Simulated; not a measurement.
# Tl4Br4, PBE: a self-consistent calculation at fixed positions

Program: an electronic-structure code (development build), plane waves with its own PAW datasets. The cell is a known structure type with other elements put in, at an estimated volume. It was generated, and needn't be a real material.

## Input

Lengths are in Å, energies in eV and positions fractional. Keys for the starting density, mixing and convergence are left out.

```yaml
crystal:
  lattice:
    - [4.763193, 0.0, 0.0]
    - [0.0, 4.763193, 0.0]
    - [0.0, 0.0, 11.366247]
  atoms:
    - { symbol: Tl, position: [0.0, 0.0, 0.116] }
    - { symbol: Tl, position: [0.5, 0.5, 0.616] }
    - { symbol: Tl, position: [0.5, 0.5, 0.384] }
    - { symbol: Tl, position: [0.0, 0.0, 0.884] }
    - { symbol: Br, position: [0.0, 0.0, 0.347] }
    - { symbol: Br, position: [0.5, 0.5, 0.847] }
    - { symbol: Br, position: [0.5, 0.5, 0.153] }
    - { symbol: Br, position: [0.0, 0.0, 0.653] }
kpoints:
  mp_grid: { grid: [4, 4, 2], shift: [0.5, 0.5, 0.0] }
magnetization:
  spin_polarized: false
scf:
  occupations: { method: fermi_dirac }
  lower_state_search: "off"
hamiltonian:
  pseudopotentials: { kind: paw }
  xc: pbe
basis:
  ecutwfc: 420
```

## Result

- Free energy: -56911.7924 eV per cell, -7113.9741 eV per atom (its zero depends on the PAW datasets)
- Energy extrapolated to zero smearing: -56911.7864 eV per cell
- Valence electrons: 80
- k-points at the start of the run: 6
- Spin: not polarised

Electrons near each atom are the smooth valence density's integral over a sphere (radii in Å: Tl 1.40, Br 1.40). The spheres may overlap, only waves up to 11 Å⁻¹ are summed, and the values aren't ionic charges.

| Atom | Electrons |
|---|---|
| Tl 1 | 11.33 |
| Tl 2 | 11.33 |
| Tl 3 | 11.33 |
| Tl 4 | 11.33 |
| Br 5 | 6.11 |
| Br 6 | 6.11 |
| Br 7 | 6.11 |
| Br 8 | 6.11 |

Long-wave Fourier components of the smooth valence density, as its integral over the cell times exp(-iG·r), in electrons:

| h k l | d, Å | Re | Im |
|---|---|---|---|
| 0 0 2 | 5.683 | -2.83 | 0.00 |
| 0 1 1 | 4.393 | 17.2 | 0.00 |
| 0 1 -1 | 4.393 | 17.2 | 0.00 |
| 1 0 1 | 4.393 | 17.2 | 0.00 |
| 1 0 -1 | 4.393 | 17.2 | 0.00 |
| 1 1 0 | 3.368 | 45.1 | 0.00 |
| 1 -1 0 | 3.368 | 45.1 | 0.00 |
| 0 1 3 | 2.965 | -4.67 | 0.00 |
| 0 1 -3 | 2.965 | -4.67 | 0.00 |
| 1 0 3 | 2.965 | -4.67 | 0.00 |
| 1 0 -3 | 2.965 | -4.67 | 0.00 |
| 1 1 2 | 2.897 | -0.50 | 0.00 |
| 1 1 -2 | 2.897 | -0.50 | 0.00 |
| 1 -1 2 | 2.897 | -0.50 | 0.00 |

This state isn't known to be the ground state.
